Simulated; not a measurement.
# Tl2Mn6Ga2, r2SCAN: a self-consistent calculation at fixed positions

Program: an electronic-structure code (development build), plane waves with its own PAW datasets. The cell is a known structure type with other elements put in, at an estimated volume. It was generated, and needn't be a real material.

## Input

Lengths are in Å, energies in eV and positions fractional. Keys for the starting density, mixing and convergence are left out.

```yaml
crystal:
  lattice:
    - [0.0, 6.010045, 0.0]
    - [6.010045, 0.0, 0.0]
    - [3.005023, 3.005023, -4.506417]
  atoms:
    - { symbol: Tl, position: [0.75, 0.25, 0.5] }
    - { symbol: Tl, position: [0.25, 0.75, 0.5] }
    - { symbol: Mn, position: [0.7, 0.2, 0.0] }
    - { symbol: Mn, position: [0.2, 0.3, 0.0] }
    - { symbol: Mn, position: [0.3, 0.8, 0.0] }
    - { symbol: Mn, position: [0.8, 0.7, 0.0] }
    - { symbol: Ga, position: [0.0, 0.0, 0.0] }
    - { symbol: Ga, position: [0.5, 0.5, 0.0] }
    - { symbol: Mn, position: [0.25, 0.25, 0.5] }
    - { symbol: Mn, position: [0.75, 0.75, 0.5] }
kpoints:
  mp_grid: { grid: [4, 4, 4], shift: [0.0, 0.0, 0.0] }
magnetization:
  spin_polarized: false
scf:
  occupations: { method: tetrahedron }
  lower_state_search: "off"
hamiltonian:
  pseudopotentials: { kind: paw }
  xc: r2scan
basis:
  ecutwfc: 500
```

## Result

- Free energy: -53904.2749 eV per cell, -5390.4275 eV per atom (its zero depends on the PAW datasets)
- Valence electrons: 142
- k-points at the start of the run: 13
- Spin: not polarised

Electrons near each atom are the smooth valence density's integral over a sphere (radii in Å: Tl 1.40, Mn 1.40, Ga 1.40). The spheres may overlap, only waves up to 11 Å⁻¹ are summed, and the values aren't ionic charges.

| Atom | Electrons |
|---|---|
| Tl 1 | 11.38 |
| Tl 2 | 11.38 |
| Mn 3 | 14.59 |
| Mn 4 | 14.59 |
| Mn 5 | 14.59 |
| Mn 6 | 14.59 |
| Ga 7 | 13.49 |
| Ga 8 | 13.49 |
| Mn 9 | 14.43 |
| Mn 10 | 14.43 |

Long-wave Fourier components of the smooth valence density, as its integral over the cell times exp(-iG·r), in electrons:

| h k l | d, Å | Re | Im |
|---|---|---|---|
| 0 0 1 | 4.506 | 27.8 | 0.00 |
| 1 1 1 | 4.250 | 22.8 | 0.00 |
| 1 -1 0 | 4.250 | 22.8 | 0.00 |
| 1 1 0 | 3.092 | 7.72 | 0.00 |
| 1 -1 1 | 3.092 | 7.72 | 0.00 |
| 1 -1 -1 | 3.092 | 7.72 | 0.00 |
| 1 1 2 | 3.092 | 7.72 | 0.00 |
| 0 2 1 | 3.005 | 19.3 | 0.00 |
| 2 0 1 | 3.005 | 19.3 | 0.00 |
| 1 2 1 | 2.576 | 20.9 | 0.00 |
| 2 1 1 | 2.576 | -20.9 | 0.00 |
| 1 2 2 | 2.576 | 20.9 | 0.00 |
| 1 -2 0 | 2.576 | -20.9 | 0.00 |
| 1 -2 -1 | 2.576 | -20.9 | 0.00 |

This state isn't known to be the ground state.
